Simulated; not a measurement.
# Zr6Al2Ag, r2SCAN: a self-consistent calculation at fixed positions

Program: an electronic-structure code (development build), plane waves with its own PAW datasets. The cell is a known structure type with other elements put in, then strained and with its atoms displaced. It was generated, and needn't be a real material.

## Input

Lengths are in Å, energies in eV and positions fractional. Keys for the starting density, mixing and convergence are left out.

```yaml
crystal:
  lattice:
    - [7.89779, -0.202357, -0.179229]
    - [-4.124141, 7.134349, -0.004718]
    - [-0.076037, -0.046211, 3.503881]
  atoms:
    - { symbol: Zr, position: [0.236508, 0.974542, 0.449401] }
    - { symbol: Zr, position: [0.754607, 0.750625, 0.497962] }
    - { symbol: Zr, position: [0.009245, 0.225812, 0.515372] }
    - { symbol: Al, position: [0.342055, 0.661477, 0.50343] }
    - { symbol: Al, position: [0.644179, 0.321984, 0.504002] }
    - { symbol: Ag, position: [0.979219, 0.994386, 0.995094] }
    - { symbol: Zr, position: [0.590863, 0.012319, 0.976963] }
    - { symbol: Zr, position: [0.401289, 0.400519, 0.005414] }
    - { symbol: Zr, position: [0.989127, 0.588826, 0.974764] }
kpoints:
  mp_grid: { grid: [3, 3, 5], shift: [0.0, 0.0, 0.0] }
magnetization:
  spin_polarized: false
scf:
  occupations: { method: tetrahedron }
  lower_state_search: "off"
hamiltonian:
  pseudopotentials: { kind: paw }
  xc: r2scan
basis:
  ecutwfc: 500
```

## Result

- Free energy: -33854.9059 eV per cell, -3761.6562 eV per atom (its zero depends on the PAW datasets)
- Valence electrons: 97
- k-points at the start of the run: 23
- Spin: not polarised

Electrons near each atom are the smooth valence density's integral over a sphere (radii in Å: Zr 1.40, Al 1.40, Ag 1.40). The spheres may overlap, only waves up to 11 Å⁻¹ are summed, and the values aren't ionic charges.

| Atom | Electrons |
|---|---|
| Zr 1 | 10.01 |
| Zr 2 | 10.09 |
| Zr 3 | 10.11 |
| Al 4 | 2.08 |
| Al 5 | 2.16 |
| Ag 6 | 18.79 |
| Zr 7 | 9.89 |
| Zr 8 | 9.92 |
| Zr 9 | 9.85 |

Long-wave Fourier components of the smooth valence density, as its integral over the cell times exp(-iG·r), in electrons:

| h k l | d, Å | Re | Im |
|---|---|---|---|
| 1 -1 0 | 7.032 | 20.0 | -0.01 |
| 0 1 0 | 7.024 | 20.2 | 0.90 |
| 1 0 0 | 6.729 | 19.2 | 1.86 |
| 1 -2 0 | 4.120 | -2.62 | 3.20 |
| 2 -1 0 | 3.942 | 3.05 | 2.32 |
| 1 1 0 | 3.938 | 1.34 | 3.38 |
| 2 -2 0 | 3.516 | 19.1 | 6.97 |
| 0 2 0 | 3.512 | 18.0 | 0.32 |
| 0 0 1 | 3.500 | 12.2 | 0.76 |
| 2 0 0 | 3.365 | 17.5 | 3.11 |
| 1 0 -1 | 3.174 | 5.31 | 0.70 |
| 0 1 -1 | 3.169 | 2.34 | -0.20 |
| 1 -1 -1 | 3.167 | 4.73 | 1.76 |
| 1 -1 1 | 3.101 | -0.05 | -0.65 |

This state isn't known to be the ground state.
